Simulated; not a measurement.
# Mg2V4H8, a composed functional: a self-consistent calculation at fixed positions

Program: an electronic-structure code (development build), plane waves with its own PAW datasets. The cell is a known structure type with other elements put in, then strained and with its atoms displaced. It was generated, and needn't be a real material.

## Input

Lengths are in Å, energies in eV and positions fractional. Keys for the starting density, mixing and convergence are left out.

```yaml
crystal:
  lattice:
    - [-6.7e-05, 4.048258, 4.046754]
    - [4.048115, -8.1e-05, 4.046768]
    - [4.047505, 4.047662, 0.000529]
  atoms:
    - { symbol: Mg, position: [0.005865, 0.003182, 0.999569] }
    - { symbol: Mg, position: [0.244093, 0.24301, 0.260018] }
    - { symbol: V, position: [0.622289, 0.622848, 0.623307] }
    - { symbol: V, position: [0.131256, 0.621739, 0.615405] }
    - { symbol: V, position: [0.636586, 0.625184, 0.124463] }
    - { symbol: V, position: [0.618404, 0.132896, 0.621927] }
    - { symbol: H, position: [0.381476, 0.392756, 0.374203] }
    - { symbol: H, position: [0.407596, 0.86486, 0.870463] }
    - { symbol: H, position: [0.386642, 0.39026, 0.840203] }
    - { symbol: H, position: [0.867236, 0.402048, 0.866207] }
    - { symbol: H, position: [0.841302, 0.383371, 0.388638] }
    - { symbol: H, position: [0.875938, 0.866301, 0.866653] }
    - { symbol: H, position: [0.383713, 0.845612, 0.380563] }
    - { symbol: H, position: [0.871894, 0.854801, 0.40518] }
kpoints:
  mp_grid: { grid: [4, 4, 4], shift: [0.0, 0.0, 0.0] }
magnetization:
  spin_polarized: false
scf:
  occupations: { method: fermi_dirac }
  lower_state_search: "off"
hamiltonian:
  pseudopotentials: { kind: paw }
  xc: { exchange: { pbe: 0.68, slater: 0.32 }, correlation: vwn5 }
basis:
  ecutwfc: 420
```

## Result

- Free energy: -15630.3238 eV per cell, -1116.4517 eV per atom (its zero depends on the PAW datasets)
- Energy extrapolated to zero smearing: -15630.2103 eV per cell
- Valence electrons: 80
- k-points at the start of the run: 36
- Spin: not polarised

Electrons near each atom are the smooth valence density's integral over a sphere (radii in Å: Mg 1.40, V 1.40, H 0.66). The spheres may overlap, only waves up to 11 Å⁻¹ are summed, and the values aren't ionic charges.

| Atom | Electrons |
|---|---|
| Mg 1 | 9.03 |
| Mg 2 | 9.01 |
| V 3 | 12.22 |
| V 4 | 12.24 |
| V 5 | 12.23 |
| V 6 | 12.20 |
| H 7 | 0.72 |
| H 8 | 0.71 |
| H 9 | 0.72 |
| H 10 | 0.71 |
| H 11 | 0.73 |
| H 12 | 0.70 |
| H 13 | 0.72 |
| H 14 | 0.71 |

Long-wave Fourier components of the smooth valence density, as its integral over the cell times exp(-iG·r), in electrons:

| h k l | d, Å | Re | Im |
|---|---|---|---|
| 0 1 0 | 4.674 | -7.50 | 6.45 |
| 1 0 0 | 4.674 | -6.96 | 6.58 |
| 1 1 1 | 4.674 | -7.72 | -7.11 |
| 0 0 1 | 4.673 | -8.28 | 6.46 |
| 1 0 1 | 4.048 | 1.32 | -0.03 |
| 0 1 1 | 4.048 | 1.48 | 0.05 |
| 1 1 0 | 4.046 | -0.03 | -1.07 |
| 1 -1 0 | 2.863 | 13.9 | -1.01 |
| 1 1 2 | 2.862 | 13.9 | 0.46 |
| 2 1 1 | 2.862 | 13.8 | -1.41 |
| 1 2 1 | 2.862 | 13.9 | -0.25 |
| 0 1 -1 | 2.862 | 13.9 | 0.86 |
| 1 0 -1 | 2.862 | 13.9 | 2.01 |
| 2 0 1 | 2.441 | 15.0 | 17.3 |

This state isn't known to be the ground state.
